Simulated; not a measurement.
# Ti2Ni2, r2SCAN: a self-consistent calculation at fixed positions

Program: an electronic-structure code (development build), plane waves with its own PAW datasets. The cell matches entry 9010010 of the Crystallography Open Database, at 1.035 times its volume per atom.

## Input

Lengths are in Å, energies in eV and positions fractional. Keys for the starting density, mixing and convergence are left out.

```yaml
crystal:
  lattice:
    - [2.91690194, 0.0, 0.0]
    - [-0.65199136, 4.67590397, 0.0]
    - [0.0, 0.0, 4.15347739]
  atoms:
    - { symbol: Ti, position: [0.5887, 0.2816, 0.25] }
    - { symbol: Ti, position: [0.4113, 0.7184, 0.75] }
    - { symbol: Ni, position: [0.0387, 0.1748, 0.75] }
    - { symbol: Ni, position: [0.9613, 0.8252, 0.25] }
kpoints:
  mp_grid: { grid: [6, 4, 4], shift: [0.5, 0.0, 0.0] }
magnetization:
  spin_polarized: false
scf:
  occupations: { method: fermi_dirac }
  lower_state_search: "off"
hamiltonian:
  pseudopotentials: { kind: paw }
  xc: r2scan
basis:
  ecutwfc: 500
```

## Result

- Free energy: -16700.8727 eV per cell, -4175.2182 eV per atom (its zero depends on the PAW datasets)
- Energy extrapolated to zero smearing: -16700.8147 eV per cell
- Valence electrons: 60
- k-points at the start of the run: 36
- Spin: not polarised

Electrons near each atom are the smooth valence density's integral over a sphere (radii in Å: Ti 1.40, Ni 1.38). The spheres may overlap, only waves up to 11 Å⁻¹ are summed, and the values aren't ionic charges.

| Atom | Electrons |
|---|---|
| Ti 1 | 10.99 |
| Ti 2 | 10.99 |
| Ni 3 | 17.87 |
| Ni 4 | 17.87 |

Long-wave Fourier components of the smooth valence density, as its integral over the cell times exp(-iG·r), in electrons:

| h k l | d, Å | Re | Im |
|---|---|---|---|
| 0 1 0 | 4.676 | 10.8 | 0.00 |
| 0 1 1 | 3.105 | 10.1 | 0.00 |
| 0 1 -1 | 3.105 | -10.1 | 0.00 |
| 1 0 0 | 2.889 | 14.1 | 0.00 |
| 1 -1 0 | 2.625 | 12.1 | 0.00 |
| 1 0 1 | 2.372 | 11.9 | 0.00 |
| 1 0 -1 | 2.372 | -11.9 | 0.00 |
| 0 2 0 | 2.338 | -24.4 | 0.00 |
| 1 1 0 | 2.319 | 13.1 | 0.00 |
| 1 -1 1 | 2.219 | -27.2 | 0.00 |
| 1 -1 -1 | 2.219 | 27.2 | 0.00 |
| 0 0 2 | 2.077 | -31.5 | 0.00 |
| 0 2 1 | 2.037 | 20.8 | 0.00 |
| 0 2 -1 | 2.037 | -20.8 | 0.00 |

This state isn't known to be the ground state.
